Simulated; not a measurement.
# K2F6NiNa, PBE: a self-consistent calculation at fixed positions

Program: an electronic-structure code (development build), plane waves with its own PAW datasets. The cell is a known structure type with other elements put in, then strained and with its atoms displaced. It was generated, and needn't be a real material.

## Input

Lengths are in Å, energies in eV and positions fractional. Keys for the starting density, mixing and convergence are left out.

```yaml
crystal:
  lattice:
    - [-0.085285, 4.099666, 4.254553]
    - [3.914551, 0.064337, 4.104931]
    - [4.016305, 4.051798, -0.037417]
  atoms:
    - { symbol: K, position: [0.261064, 0.25079, 0.238323] }
    - { symbol: K, position: [0.746701, 0.774176, 0.731093] }
    - { symbol: F, position: [0.755065, 0.2465, 0.2465] }
    - { symbol: F, position: [0.238909, 0.765003, 0.238755] }
    - { symbol: F, position: [0.230323, 0.765636, 0.764554] }
    - { symbol: F, position: [0.778868, 0.246554, 0.740405] }
    - { symbol: F, position: [0.229119, 0.234419, 0.753798] }
    - { symbol: F, position: [0.759539, 0.775564, 0.244062] }
    - { symbol: Ni, position: [0.010486, 0.997601, 0.993559] }
    - { symbol: Na, position: [0.481233, 0.512371, 0.505712] }
kpoints:
  mp_grid: { grid: [4, 4, 4], shift: [0.0, 0.5, 0.5] }
magnetization:
  spin_polarized: false
scf:
  occupations: { method: fermi_dirac }
  lower_state_search: "off"
hamiltonian:
  pseudopotentials: { kind: paw }
  xc: pbe
basis:
  ecutwfc: 420
```

## Result

- Free energy: -15258.5538 eV per cell, -1525.8554 eV per atom (its zero depends on the PAW datasets)
- Energy extrapolated to zero smearing: -15258.4553 eV per cell
- Valence electrons: 87
- k-points at the start of the run: 32
- Spin: not polarised

Electrons near each atom are the smooth valence density's integral over a sphere (radii in Å: K 1.40, F 0.96, Ni 1.38, Na 1.40). The spheres may overlap, only waves up to 11 Å⁻¹ are summed, and the values aren't ionic charges.

| Atom | Electrons |
|---|---|
| K 1 | 7.83 |
| K 2 | 7.83 |
| F 3 | 6.67 |
| F 4 | 6.70 |
| F 5 | 6.72 |
| F 6 | 6.68 |
| F 7 | 6.69 |
| F 8 | 6.67 |
| Ni 9 | 18.12 |
| Na 10 | 8.80 |

Long-wave Fourier components of the smooth valence density, as the integral over the cell of the density times exp(-iG·r), in electrons:

| h k l | d, Å | Re | Im |
|---|---|---|---|
| 1 0 0 | 4.818 | 11.1 | -1.86 |
| 0 0 1 | 4.746 | 8.72 | 0.82 |
| 1 1 1 | 4.688 | 11.7 | -0.21 |
| 0 1 0 | 4.592 | 11.9 | 0.62 |
| 1 1 0 | 4.194 | 22.5 | -0.26 |
| 1 0 1 | 4.042 | 22.2 | -0.13 |
| 0 1 1 | 4.005 | 22.0 | 0.73 |
| 1 0 -1 | 2.965 | 18.8 | -4.10 |
| 2 1 1 | 2.951 | 19.5 | 0.09 |
| 0 1 -1 | 2.872 | 18.6 | -0.82 |
| 1 1 2 | 2.852 | 18.4 | 1.48 |
| 1 -1 0 | 2.838 | 18.5 | 0.76 |
| 1 2 1 | 2.833 | 18.9 | -1.00 |
| 2 1 0 | 2.561 | 5.92 | -2.80 |

This state isn't known to be the ground state. Spin polarisation was switched off, and a magnetic state may lie much lower.
